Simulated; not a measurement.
# Si2SH2, a composed functional: a self-consistent calculation at fixed positions

Program: an electronic-structure code (development build), plane waves with its own PAW datasets. The cell is a known structure type with other elements put in, then strained and with its atoms displaced. It was generated, and needn't be a real material.

## Input

Lengths are in Å, energies in eV and positions fractional. Keys for the starting density, mixing and convergence are left out.

```yaml
crystal:
  lattice:
    - [1.665226, 3.048947, -0.006576]
    - [-1.749493, 3.097599, -0.027067]
    - [0.035425, -0.033579, 6.097058]
  atoms:
    - { symbol: Si, position: [0.245621, 0.389796, 0.287718] }
    - { symbol: Si, position: [0.677581, 0.640118, 0.70177] }
    - { symbol: S, position: [0.017906, 0.978343, 0.01216] }
    - { symbol: H, position: [0.382296, 0.265887, 0.635821] }
    - { symbol: H, position: [0.663855, 0.723235, 0.351374] }
kpoints:
  mp_grid: { grid: [4, 4, 2], shift: [0, 0, 0] }
magnetization:
  spin_polarized: false
scf:
  occupations: { method: fermi_dirac }
hamiltonian:
  pseudopotentials: { kind: paw }
  xc:
    exchange: pbe
    correlation: pbe
    exx: [{ coeff: 0.333, omega: 0.52 }, { coeff: 0.055 }]
basis:
  ecutwfc: 420
```

## Result

The hybrid ran on the mesh above. Its free energy and density were then corrected to a 6×6×3 mesh, by adding the change that a PBE run showed between the two meshes.

- Free energy: -2204.1556 eV per cell, -440.8311 eV per atom (its zero depends on the PAW datasets)
- Valence electrons: 16
- k-points at the start of the run: 20
- Spin: not polarised

Electrons near each atom are the smooth valence density's integral over a sphere (radii in Å: Si 1.40, S 1.32, H 0.66). The spheres may overlap, only waves up to 11 Å⁻¹ are summed, and the values aren't ionic charges.

| Atom | Electrons |
|---|---|
| Si 1 | 3.02 |
| Si 2 | 2.85 |
| S 3 | 5.29 |
| H 4 | 0.60 |
| H 5 | 0.64 |

Long-wave Fourier components of the smooth valence density, as its integral over the cell times exp(-iG·r), in electrons:

| h k l | d, Å | Re | Im |
|---|---|---|---|
| 0 0 1 | 6.096 | 2.27 | -0.48 |
| 1 1 0 | 3.072 | 0.69 | 0.04 |
| 0 0 2 | 3.048 | 0.67 | -0.54 |
| 0 1 0 | 3.020 | 1.06 | 0.45 |
| 1 0 0 | 2.949 | 1.25 | -0.23 |
| 1 1 -1 | 2.756 | 2.50 | -0.10 |
| 1 1 1 | 2.732 | 3.33 | 0.14 |
| 0 1 -1 | 2.723 | 2.43 | 0.30 |
| 0 1 1 | 2.690 | 2.56 | 0.28 |
| 1 0 1 | 2.660 | 2.17 | -0.82 |
| 1 0 -1 | 2.650 | 2.92 | 0.18 |
| 1 1 -2 | 2.176 | 0.94 | 0.35 |
| 0 1 -2 | 2.162 | 2.00 | 0.30 |
| 1 1 2 | 2.152 | 1.83 | -0.20 |

This state isn't known to be the ground state.
